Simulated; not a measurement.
# Bi4Pb4Au8Br4, r2SCAN: a self-consistent calculation at fixed positions

Program: an electronic-structure code (development build), plane waves with its own PAW datasets. The cell is a crystal's, with a point defect. It was generated, and needn't be a real material.

## Input

Lengths are in Å, energies in eV and positions fractional. Keys for the starting density, mixing and convergence are left out.

```yaml
crystal:
  lattice:
    - [4.960288, -0.00328, -0.000161]
    - [-0.188575, 13.364864, 4.558109]
    - [-0.359444, 0.037571, 9.005314]
  atoms:
    - { symbol: Bi, position: [0.00028, 0.999413, 0.266447] }
    - { symbol: Pb, position: [0.024835, 0.0016, 0.758186] }
    - { symbol: Pb, position: [0.98637, 0.493427, 0.004621] }
    - { symbol: Pb, position: [0.992688, 0.508324, 0.509189] }
    - { symbol: Bi, position: [0.355295, 0.255804, 0.120471] }
    - { symbol: Bi, position: [0.351108, 0.258081, 0.617216] }
    - { symbol: Pb, position: [0.645414, 0.741851, 0.394934] }
    - { symbol: Bi, position: [0.674603, 0.757737, 0.890438] }
    - { symbol: Au, position: [0.010612, 0.137329, 0.427196] }
    - { symbol: Au, position: [0.949203, 0.148314, 0.923426] }
    - { symbol: Au, position: [0.022129, 0.64494, 0.1577] }
    - { symbol: Au, position: [0.000731, 0.64145, 0.676946] }
    - { symbol: Au, position: [0.980433, 0.856005, 0.079219] }
    - { symbol: Au, position: [0.025259, 0.858638, 0.554711] }
    - { symbol: Au, position: [0.999445, 0.349372, 0.332338] }
    - { symbol: Au, position: [0.013842, 0.348197, 0.83339] }
    - { symbol: Br, position: [0.483144, 0.001273, 0.259337] }
    - { symbol: Br, position: [0.473272, 0.005534, 0.734599] }
    - { symbol: Br, position: [0.51759, 0.499587, 0.999493] }
    - { symbol: Br, position: [0.474882, 0.484006, 0.511426] }
kpoints:
  mp_grid: { grid: [4, 2, 2], shift: [0.0, 0.0, 0.5] }
magnetization:
  spin_polarized: false
scf:
  occupations: { method: cold, width: 0.0278 }
  lower_state_search: "off"
hamiltonian:
  pseudopotentials: { kind: paw }
  xc: r2scan
total_charge: 1
basis:
  ecutwfc: 500
```

## Result

- Free energy: -213807.0582 eV per cell, -10690.3529 eV per atom (its zero depends on the PAW datasets)
- Energy extrapolated to zero smearing: -213807.0585 eV per cell
- Valence electrons: 295
- k-points at the start of the run: 8
- Spin: not polarised

Electrons near each atom are the smooth valence density's integral over a sphere (radii in Å: Bi 1.40, Pb 1.40, Au 1.40, Br 1.40). The spheres may overlap, only waves up to 11 Å⁻¹ are summed, and the values aren't ionic charges.

| Atom | Electrons |
|---|---|
| Bi 1 | 12.98 |
| Pb 2 | 12.23 |
| Pb 3 | 12.19 |
| Pb 4 | 12.15 |
| Bi 5 | 12.57 |
| Bi 6 | 12.58 |
| Pb 7 | 11.78 |
| Bi 8 | 12.63 |
| Au 9 | 17.77 |
| Au 10 | 17.73 |
| Au 11 | 17.74 |
| Au 12 | 17.77 |
| Au 13 | 17.75 |
| Au 14 | 17.78 |
| Au 15 | 17.72 |
| Au 16 | 17.77 |
| Br 17 | 6.38 |
| Br 18 | 6.41 |
| Br 19 | 6.35 |
| Br 20 | 6.31 |

Long-wave Fourier components of the smooth valence density, as its integral over the cell times exp(-iG·r), in electrons:

| h k l | d, Å | Re | Im |
|---|---|---|---|
| 0 1 0 | 13.346 | 1.40 | -3.03 |
| 0 1 1 | 8.554 | -2.21 | -3.11 |
| 0 0 1 | 8.511 | -0.68 | -0.46 |
| 0 2 0 | 6.673 | -12.1 | 1.68 |
| 0 2 1 | 6.356 | -2.35 | -0.18 |
| 0 1 -1 | 6.303 | -4.57 | 3.57 |
| 1 0 0 | 4.956 | 123 | -1.63 |
| 1 -1 0 | 4.648 | 33.6 | -1.39 |
| 1 1 0 | 4.645 | -29.6 | 2.89 |
| 0 3 1 | 4.609 | -3.46 | -1.39 |
| 0 2 -1 | 4.575 | -6.70 | 1.20 |
| 0 1 2 | 4.503 | 18.9 | 13.5 |
| 0 3 0 | 4.449 | 5.77 | 3.25 |
| 1 -1 -1 | 4.361 | -3.62 | 8.25 |

This state isn't known to be the ground state.
